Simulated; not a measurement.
# Bi4Pd2Nd2, a composed functional: a self-consistent calculation at fixed positions

Program: an electronic-structure code (development build), plane waves with its own PAW datasets. The cell is a known structure type with other elements put in, at an estimated volume. It was generated, and needn't be a real material.

## Input

Lengths are in Å, energies in eV and positions fractional. Keys for the starting density, mixing and convergence are left out.

```yaml
crystal:
  lattice:
    - [4.557835, 0.0, 0.0]
    - [0.0, 4.557835, 0.0]
    - [0.0, 0.0, 9.960819]
  atoms:
    - { symbol: Bi, position: [0.75, 0.25, 0.5] }
    - { symbol: Bi, position: [0.25, 0.75, 0.5] }
    - { symbol: Pd, position: [0.75, 0.25, 0.0] }
    - { symbol: Pd, position: [0.25, 0.75, 0.0] }
    - { symbol: Nd, position: [0.25, 0.25, 0.2546] }
    - { symbol: Nd, position: [0.75, 0.75, 0.7454] }
    - { symbol: Bi, position: [0.25, 0.25, 0.6545] }
    - { symbol: Bi, position: [0.75, 0.75, 0.3455] }
kpoints:
  mp_grid: { grid: [4, 4, 2], shift: [0.5, 0.5, 0.5] }
magnetization:
  spin_polarized: false
scf:
  occupations: { method: fermi_dirac, width: 0.0191 }
  lower_state_search: standard
hamiltonian:
  pseudopotentials: { kind: paw }
  xc: { exchange: r2scan, correlation: pbesol }
basis:
  ecutwfc: 500
```

## Result

- Free energy: -78389.4551 eV per cell, -9798.6819 eV per atom (its zero depends on the PAW datasets)
- Energy extrapolated to zero smearing: -78389.4309 eV per cell
- Valence electrons: 124
- k-points at the start of the run: 16 (the crystal's symmetry wasn't imposed)
- Spin: not polarised

Electrons near each atom are the smooth valence density's integral over a sphere (radii in Å: Bi 1.40, Pd 1.40, Nd 1.40). The spheres may overlap, only waves up to 11 Å⁻¹ are summed, and the values aren't ionic charges.

| Atom | Electrons |
|---|---|
| Bi 1 | 13.35 |
| Bi 2 | 13.35 |
| Pd 3 | 17.00 |
| Pd 4 | 17.00 |
| Nd 5 | 11.56 |
| Nd 6 | 11.56 |
| Bi 7 | 13.24 |
| Bi 8 | 13.24 |

Long-wave Fourier components of the smooth valence density, as its integral over the cell times exp(-iG·r), in electrons:

| h k l | d, Å | Re | Im |
|---|---|---|---|
| 0 0 1 | 9.961 | -9.89 | 0.00 |
| 0 0 2 | 4.980 | 25.1 | 0.00 |
| 0 1 1 | 4.145 | -0.77 | 0.00 |
| 0 1 -1 | 4.145 | 0.77 | 0.00 |
| 1 0 1 | 4.145 | -0.77 | 0.00 |
| 1 0 -1 | 4.145 | 0.76 | 0.00 |
| 0 1 2 | 3.362 | -15.4 | 0.00 |
| 0 1 -2 | 3.362 | 15.4 | 0.00 |
| 1 0 2 | 3.362 | -15.4 | 0.00 |
| 1 0 -2 | 3.362 | 15.4 | 0.00 |
| 0 0 3 | 3.320 | 26.4 | 0.00 |
| 1 1 0 | 3.223 | 10.4 | 0.00 |
| 1 -1 0 | 3.223 | -10.4 | 0.00 |
| 1 1 1 | 3.066 | 17.2 | 0.00 |

This state isn't known to be the ground state.
